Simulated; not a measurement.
# Er2, PBE: a self-consistent calculation at fixed positions

Program: an electronic-structure code (development build), plane waves with its own PAW datasets. The system is an isolated atom, molecule or cluster in a periodic box.

## Input

Lengths are in Å, energies in eV and positions fractional. Keys for the starting density, mixing and convergence are left out.

```yaml
crystal:
  lattice:
    - [12.40754, 0.0, 0.0]
    - [0.0, 7.847115, 0.0]
    - [0.0, 0.0, 8.752617]
  atoms:
    - { symbol: Er, position: [0.40993, 0.839078, 0.597802] }
    - { symbol: Er, position: [0.71853, 0.683223, 0.364704] }
kpoints:
  mp_grid: { grid: [1, 1, 1], shift: [0.0, 0.0, 0.0] }
magnetization:
  spin_polarized: false
scf:
  occupations: { method: fermi_dirac }
  lower_state_search: "off"
hamiltonian:
  pseudopotentials: { kind: paw }
  xc: pbe
basis:
  ecutwfc: 420
```

## Result

- Free energy: -24168.9714 eV per cell, -12084.4857 eV per atom (its zero depends on the PAW datasets)
- Energy extrapolated to zero smearing: -24168.3935 eV per cell
- Valence electrons: 44
- k-points at the start of the run: 1
- Spin: not polarised

Electrons near each atom are the smooth valence density's integral over a sphere (radii in Å: Er 1.40). The spheres may overlap, only waves up to 11 Å⁻¹ are summed, and the values aren't ionic charges.

| Atom | Electrons |
|---|---|
| Er 1 | 19.88 |
| Er 2 | 19.88 |

Long-wave Fourier components of the smooth valence density, as its integral over the cell times exp(-iG·r), in electrons:

| h k l | d, Å | Re | Im |
|---|---|---|---|
| 1 0 0 | 12.408 | -22.1 | 9.43 |
| 0 0 1 | 8.753 | -30.3 | -3.59 |
| 0 1 0 | 7.847 | 2.49 | 35.6 |
| 1 0 1 | 7.152 | 37.2 | -10.9 |
| 1 0 -1 | 7.152 | -4.47 | 2.57 |
| 1 1 0 | 6.632 | -15.9 | -31.0 |
| 1 -1 0 | 6.632 | 1.45 | 4.18 |
| 2 0 0 | 6.204 | -9.65 | 10.1 |
| 0 1 1 | 5.843 | 0.62 | -13.1 |
| 0 1 -1 | 5.843 | -6.92 | -36.4 |
| 1 1 1 | 5.286 | 12.6 | 33.8 |
| 1 1 -1 | 5.286 | 7.30 | 10.9 |
| 1 -1 1 | 5.286 | -5.95 | -27.2 |
| 1 -1 -1 | 5.286 | 9.39 | 19.4 |

This state isn't known to be the ground state.
